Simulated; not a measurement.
# Ho2S4Rb2, PBE: a self-consistent calculation at fixed positions

Program: an electronic-structure code (development build), plane waves with its own PAW datasets. The cell is strained, with displaced atoms. It was generated, and needn't be a real material.

## Input

Lengths are in Å, energies in eV and positions fractional. Keys for the starting density, mixing and convergence are left out.

```yaml
crystal:
  lattice:
    - [6.03828, 3.55223, 0.139114]
    - [-2.080284, 3.669186, -0.048384]
    - [0.210594, -2.429919, 7.813468]
  atoms:
    - { symbol: Ho, position: [0.253524, 0.719273, 0.44284] }
    - { symbol: Ho, position: [0.746838, 0.247576, 0.521278] }
    - { symbol: S, position: [0.117352, 0.316741, 0.694761] }
    - { symbol: S, position: [0.609361, 0.003894, 0.699845] }
    - { symbol: S, position: [0.39894, 0.166688, 0.319639] }
    - { symbol: S, position: [0.878388, 0.693671, 0.310471] }
    - { symbol: Rb, position: [0.003653, 0.024632, 0.010853] }
    - { symbol: Rb, position: [0.509495, 0.520335, 0.03549] }
kpoints:
  mp_grid: { grid: [3, 5, 3], shift: [0.0, 0.0, 0.0] }
magnetization:
  spin_polarized: false
scf:
  occupations: { method: fermi_dirac }
  lower_state_search: "off"
hamiltonian:
  pseudopotentials: { kind: paw }
  xc: pbe
basis:
  ecutwfc: 420
```

## Result

- Free energy: -32788.4301 eV per cell, -4098.5538 eV per atom (its zero depends on the PAW datasets)
- Energy extrapolated to zero smearing: -32787.7213 eV per cell
- Valence electrons: 84
- k-points at the start of the run: 23
- Spin: not polarised

Electrons near each atom are the smooth valence density's integral over a sphere (radii in Å: Ho 1.40, S 1.32, Rb 1.40). The spheres may overlap, only waves up to 11 Å⁻¹ are summed, and the values aren't ionic charges.

| Atom | Electrons |
|---|---|
| Ho 1 | 18.91 |
| Ho 2 | 19.04 |
| S 3 | 5.20 |
| S 4 | 5.41 |
| S 5 | 5.47 |
| S 6 | 5.34 |
| Rb 7 | 7.47 |
| Rb 8 | 7.49 |

Long-wave Fourier components of the smooth valence density, as its integral over the cell times exp(-iG·r), in electrons:

| h k l | d, Å | Re | Im |
|---|---|---|---|
| 0 0 1 | 7.806 | -29.8 | -6.07 |
| 1 0 0 | 6.964 | -1.34 | 0.62 |
| 1 0 -1 | 5.504 | 9.02 | -1.85 |
| 1 0 1 | 4.936 | -6.51 | 0.56 |
| 0 1 -1 | 4.095 | -10.0 | -1.37 |
| 0 1 0 | 4.047 | 0.19 | -3.96 |
| 0 0 2 | 3.903 | 25.9 | 4.01 |
| 1 1 -1 | 3.596 | -16.8 | -1.93 |
| 1 0 -2 | 3.576 | -13.7 | 2.04 |
| 1 -1 0 | 3.523 | -19.4 | 2.89 |
| 2 0 0 | 3.482 | -17.5 | -0.77 |
| 1 1 0 | 3.475 | 27.4 | 4.97 |
| 1 -1 1 | 3.468 | 28.1 | -2.57 |
| 2 0 -1 | 3.318 | 24.6 | -2.88 |

This state isn't known to be the ground state.
